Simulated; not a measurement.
# Br4Pd, a composed functional: a self-consistent calculation at fixed positions

Program: an electronic-structure code (development build), plane waves with its own PAW datasets. The system is an isolated atom, molecule or cluster in a periodic box.

## Input

Lengths are in Å, energies in eV and positions fractional. Keys for the starting density, mixing and convergence are left out.

```yaml
crystal:
  lattice:
    - [12.127254, 0.0, 0.0]
    - [0.0, 10.20115, 0.0]
    - [0.0, 0.0, 12.33572]
  atoms:
    - { symbol: Br, position: [0.614966695, 0.554653031, 0.639626086] }
    - { symbol: Br, position: [0.366568705, 0.439476599, 0.622602218] }
    - { symbol: Br, position: [0.633431295, 0.564218543, 0.377305628] }
    - { symbol: Br, position: [0.381703661, 0.435781457, 0.360373914] }
    - { symbol: Pd, position: [0.501856557, 0.498298253, 0.502290743], spin: 1 }
kpoints:
  mp_grid: { grid: [1, 1, 1], shift: [0.0, 0.0, 0.0] }
magnetization:
  spin_polarized: true
scf:
  occupations: { method: fermi_dirac }
hamiltonian:
  pseudopotentials: { kind: paw }
  xc: { exchange: { b88: 0.19, rpw86: 0.81 }, correlation: pbe }
basis:
  ecutwfc: 420
```

## Result

- Free energy: -18265.9265 eV per cell, -3653.1853 eV per atom (its zero depends on the PAW datasets)
- Energy extrapolated to zero smearing: -18265.7960 eV per cell
- Valence electrons: 46
- k-points at the start of the run: 1
- Spin: collinear
- Total spin moment of the cell: about 1.7 μB

Electrons near each atom are the smooth valence density's integral over a sphere (radii in Å: Br 1.40, Pd 1.40). The spheres may overlap, only waves up to 11 Å⁻¹ are summed, and the values aren't ionic charges. The spin moments are the program's own, from other spheres that don't overlap.

| Atom | Electrons | Spin moment, μB |
|---|---|---|
| Br 1 | 6.08 | 0.18 |
| Br 2 | 6.04 | 0.20 |
| Br 3 | 6.02 | 0.19 |
| Br 4 | 5.99 | 0.21 |
| Pd 5 | 17.61 | 0.36 |

Long-wave Fourier components of the smooth valence density, as its integral over the cell times exp(-iG·r), in electrons:

| h k l | d, Å | Re | Im |
|---|---|---|---|
| 0 0 1 | 12.336 | -35.4 | 0.23 |
| 1 0 0 | 12.127 | -36.1 | 0.10 |
| 0 1 0 | 10.201 | -41.1 | -0.41 |
| 1 0 1 | 8.648 | 28.9 | -0.43 |
| 1 0 -1 | 8.648 | 28.8 | 0.17 |
| 0 1 1 | 7.861 | 31.9 | -0.06 |
| 0 1 -1 | 7.861 | 32.3 | 0.67 |
| 1 1 0 | 7.806 | 26.2 | 0.16 |
| 1 -1 0 | 7.806 | 39.1 | -0.47 |
| 1 1 1 | 6.597 | -21.9 | 0.55 |
| 1 1 -1 | 6.597 | -22.6 | -0.73 |
| 1 -1 1 | 6.597 | -30.9 | 0.53 |
| 1 -1 -1 | 6.597 | -30.2 | 0.29 |
| 0 0 2 | 6.168 | 14.3 | -0.44 |

This state isn't known to be the ground state.
